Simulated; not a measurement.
# WBr6Ni2, r2SCAN: a self-consistent calculation at fixed positions

Program: an electronic-structure code (development build), plane waves with its own PAW datasets. The cell is a known structure type with other elements put in, at an estimated volume. It was generated, and needn't be a real material.

## Input

Lengths are in Å, energies in eV and positions fractional. Keys for the starting density, mixing and convergence are left out.

```yaml
crystal:
  lattice:
    - [0.0, 4.859476, 4.859476]
    - [4.859476, 0.0, 4.859476]
    - [4.859476, 4.859476, 0.0]
  atoms:
    - { symbol: W, position: [0.0, 0.0, 0.0] }
    - { symbol: Br, position: [0.76322, 0.23678, 0.23678] }
    - { symbol: Br, position: [0.23678, 0.76322, 0.23678] }
    - { symbol: Br, position: [0.23678, 0.76322, 0.76322] }
    - { symbol: Br, position: [0.76322, 0.23678, 0.76322] }
    - { symbol: Br, position: [0.23678, 0.23678, 0.76322] }
    - { symbol: Br, position: [0.76322, 0.76322, 0.23678] }
    - { symbol: Ni, position: [0.25, 0.25, 0.25] }
    - { symbol: Ni, position: [0.75, 0.75, 0.75] }
kpoints:
  mp_grid: { grid: [3, 3, 3], shift: [0.0, 0.0, 0.0] }
magnetization:
  spin_polarized: false
scf:
  occupations: { method: fermi_dirac, width: 0.0535 }
  lower_state_search: "off"
hamiltonian:
  pseudopotentials: { kind: paw }
  xc: r2scan
basis:
  ecutwfc: 500
```

## Result

- Free energy: -38839.8081 eV per cell, -4315.5342 eV per atom (its zero depends on the PAW datasets)
- Energy extrapolated to zero smearing: -38839.6916 eV per cell
- Valence electrons: 92
- k-points at the start of the run: 4
- Spin: not polarised

Electrons near each atom are the smooth valence density's integral over a sphere (radii in Å: W 1.40, Br 1.40, Ni 1.38). The spheres may overlap, only waves up to 11 Å⁻¹ are summed, and the values aren't ionic charges.

| Atom | Electrons |
|---|---|
| W 1 | 13.24 |
| Br 2 | 6.29 |
| Br 3 | 6.29 |
| Br 4 | 6.29 |
| Br 5 | 6.29 |
| Br 6 | 6.29 |
| Br 7 | 6.29 |
| Ni 8 | 16.74 |
| Ni 9 | 16.74 |

Long-wave Fourier components of the smooth valence density, as its integral over the cell times exp(-iG·r), in electrons:

| h k l | d, Å | Re | Im |
|---|---|---|---|
| 0 0 1 | 5.611 | 14.0 | 0.00 |
| 0 1 0 | 5.611 | 14.0 | 0.00 |
| 1 0 0 | 5.611 | 14.0 | 0.00 |
| 1 1 1 | 5.611 | 14.0 | 0.00 |
| 0 1 1 | 4.859 | -11.1 | 0.00 |
| 1 0 1 | 4.859 | -11.1 | 0.00 |
| 1 1 0 | 4.859 | -11.1 | 0.00 |
| 0 1 -1 | 3.436 | 30.1 | 0.00 |
| 1 0 -1 | 3.436 | 30.1 | 0.00 |
| 1 1 2 | 3.436 | 30.1 | 0.00 |
| 1 2 1 | 3.436 | 30.1 | 0.00 |
| 1 -1 0 | 3.436 | 30.1 | 0.00 |
| 2 1 1 | 3.436 | 30.1 | 0.00 |
| 0 1 2 | 2.930 | 6.69 | 0.00 |

This state isn't known to be the ground state.
